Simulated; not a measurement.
# Te4Sb4, r2SCAN: a self-consistent calculation at fixed positions

Program: an electronic-structure code (development build), plane waves with its own PAW datasets. The cell is a known structure type with other elements put in, then strained and with its atoms displaced. It was generated, and needn't be a real material.

## Input

Lengths are in Å, energies in eV and positions fractional. Keys for the starting density, mixing and convergence are left out.

```yaml
crystal:
  lattice:
    - [5.219115, -0.024035, 0.010341]
    - [-2.630373, 4.53734, 0.001866]
    - [0.022567, 0.01773, 11.566874]
  atoms:
    - { symbol: Te, position: [0.330308, 0.665289, 0.635956] }
    - { symbol: Te, position: [0.680191, 0.341435, 0.139136] }
    - { symbol: Te, position: [0.327405, 0.663407, 0.862693] }
    - { symbol: Te, position: [0.686264, 0.326045, 0.361682] }
    - { symbol: Sb, position: [0.332451, 0.664262, 0.254937] }
    - { symbol: Sb, position: [0.656776, 0.336766, 0.751761] }
    - { symbol: Sb, position: [0.006075, 0.994359, 0.001588] }
    - { symbol: Sb, position: [0.003426, 0.000715, 0.49877] }
kpoints:
  mp_grid: { grid: [4, 4, 2], shift: [0.5, 0.5, 0.0] }
magnetization:
  spin_polarized: false
scf:
  occupations: { method: gaussian, width: 0.0726 }
  lower_state_search: "off"
hamiltonian:
  pseudopotentials: { kind: paw }
  xc: r2scan
basis:
  ecutwfc: 500
```

## Result

- Free energy: -53970.5978 eV per cell, -6746.3247 eV per atom (its zero depends on the PAW datasets)
- Energy extrapolated to zero smearing: -53970.5844 eV per cell
- Valence electrons: 124
- k-points at the start of the run: 16
- Spin: not polarised

Electrons near each atom are the smooth valence density's integral over a sphere (radii in Å: Te 1.40, Sb 1.40). The spheres may overlap, only waves up to 11 Å⁻¹ are summed, and the values aren't ionic charges.

| Atom | Electrons |
|---|---|
| Te 1 | 14.01 |
| Te 2 | 14.04 |
| Te 3 | 14.01 |
| Te 4 | 14.05 |
| Sb 5 | 12.89 |
| Sb 6 | 12.89 |
| Sb 7 | 12.84 |
| Sb 8 | 12.84 |

Long-wave Fourier components of the smooth valence density, as the integral over the cell of the density times exp(-iG·r), in electrons:

| h k l | d, Å | Re | Im |
|---|---|---|---|
| 0 0 1 | 11.567 | -0.44 | -0.51 |
| 0 0 2 | 5.783 | -8.49 | 0.99 |
| 1 -1 0 | 4.539 | -14.4 | -0.20 |
| 0 1 0 | 4.525 | -13.7 | 0.27 |
| 1 0 0 | 4.503 | -10.7 | -0.28 |
| 1 -1 1 | 4.228 | -9.40 | 0.25 |
| 1 -1 -1 | 4.223 | 11.3 | -3.63 |
| 0 1 1 | 4.219 | -12.5 | -0.01 |
| 0 1 -1 | 4.210 | 11.4 | 0.69 |
| 1 0 1 | 4.203 | 13.3 | -1.91 |
| 1 0 -1 | 4.189 | -13.3 | 2.02 |
| 0 0 3 | 3.856 | 0.38 | 0.16 |
| 1 -1 2 | 3.574 | 31.9 | -1.88 |
| 0 1 2 | 3.569 | 34.1 | 1.09 |

This state isn't known to be the ground state.
